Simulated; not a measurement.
# Sc4Si8Rh4, PBE: a self-consistent calculation at fixed positions

Program: an electronic-structure code (development build), plane waves with its own PAW datasets. The cell is strained, with displaced atoms. It was generated, and needn't be a real material.

## Input

Lengths are in Å, energies in eV and positions fractional. Keys for the starting density, mixing and convergence are left out.

```yaml
crystal:
  lattice:
    - [6.325732, -0.09376, -0.059753]
    - [-0.059978, 4.064129, 0.003085]
    - [-0.09038, 0.007295, 9.398955]
  atoms:
    - { symbol: Sc, position: [0.241788, 0.24806, 0.319489] }
    - { symbol: Sc, position: [0.26269, 0.753776, 0.819914] }
    - { symbol: Sc, position: [0.740112, 0.245731, 0.181919] }
    - { symbol: Sc, position: [0.768285, 0.750639, 0.679612] }
    - { symbol: Si, position: [0.222977, 0.255005, 0.026877] }
    - { symbol: Si, position: [0.264619, 0.743765, 0.529573] }
    - { symbol: Si, position: [0.734385, 0.244371, 0.470624] }
    - { symbol: Si, position: [0.767073, 0.753471, 0.972747] }
    - { symbol: Rh, position: [0.585767, 0.256688, 0.899444] }
    - { symbol: Rh, position: [0.924431, 0.744879, 0.398582] }
    - { symbol: Rh, position: [0.081997, 0.246535, 0.607101] }
    - { symbol: Rh, position: [0.415512, 0.748498, 0.100637] }
    - { symbol: Si, position: [0.954547, 0.256721, 0.842031] }
    - { symbol: Si, position: [0.536521, 0.747496, 0.339548] }
    - { symbol: Si, position: [0.461055, 0.24067, 0.659826] }
    - { symbol: Si, position: [0.042471, 0.749071, 0.163194] }
kpoints:
  mp_grid: { grid: [3, 5, 2], shift: [0.5, 0.0, 0.0] }
magnetization:
  spin_polarized: false
scf:
  occupations: { method: methfessel_paxton, width: 0.2188 }
  lower_state_search: "off"
hamiltonian:
  pseudopotentials: { kind: paw }
  xc: pbe
basis:
  ecutwfc: 420
```

## Result

- Free energy: -39255.6597 eV per cell, -2453.4787 eV per atom (its zero depends on the PAW datasets)
- Energy extrapolated to zero smearing: -39255.6572 eV per cell
- Valence electrons: 144
- k-points at the start of the run: 16
- Spin: not polarised

Electrons near each atom are the smooth valence density's integral over a sphere (radii in Å: Sc 1.40, Si 1.40, Rh 1.40). The spheres may overlap, only waves up to 11 Å⁻¹ are summed, and the values aren't ionic charges.

| Atom | Electrons |
|---|---|
| Sc 1 | 9.72 |
| Sc 2 | 9.72 |
| Sc 3 | 9.72 |
| Sc 4 | 9.72 |
| Si 5 | 3.68 |
| Si 6 | 3.72 |
| Si 7 | 3.67 |
| Si 8 | 3.71 |
| Rh 9 | 16.65 |
| Rh 10 | 16.65 |
| Rh 11 | 16.65 |
| Rh 12 | 16.63 |
| Si 13 | 3.77 |
| Si 14 | 3.67 |
| Si 15 | 3.68 |
| Si 16 | 3.73 |

Long-wave Fourier components of the smooth valence density, as its integral over the cell times exp(-iG·r), in electrons:

| h k l | d, Å | Re | Im |
|---|---|---|---|
| 0 0 1 | 9.398 | 0.35 | 0.32 |
| 1 0 0 | 6.323 | 1.04 | -0.44 |
| 1 0 -1 | 5.293 | -34.5 | -0.21 |
| 1 0 1 | 5.200 | -35.1 | 0.86 |
| 0 0 2 | 4.699 | -1.51 | -0.13 |
| 0 1 0 | 4.063 | -0.33 | 0.00 |
| 1 0 -2 | 3.806 | 4.16 | 0.72 |
| 1 0 2 | 3.737 | -5.63 | -0.07 |
| 0 1 1 | 3.731 | 7.28 | -0.13 |
| 0 1 -1 | 3.728 | -8.08 | -0.41 |
| 1 -1 0 | 3.465 | -0.74 | -0.79 |
| 1 1 0 | 3.373 | 1.23 | 0.02 |
| 1 -1 -1 | 3.263 | -24.4 | 0.13 |
| 1 -1 1 | 3.239 | -24.4 | 1.64 |

This state isn't known to be the ground state.
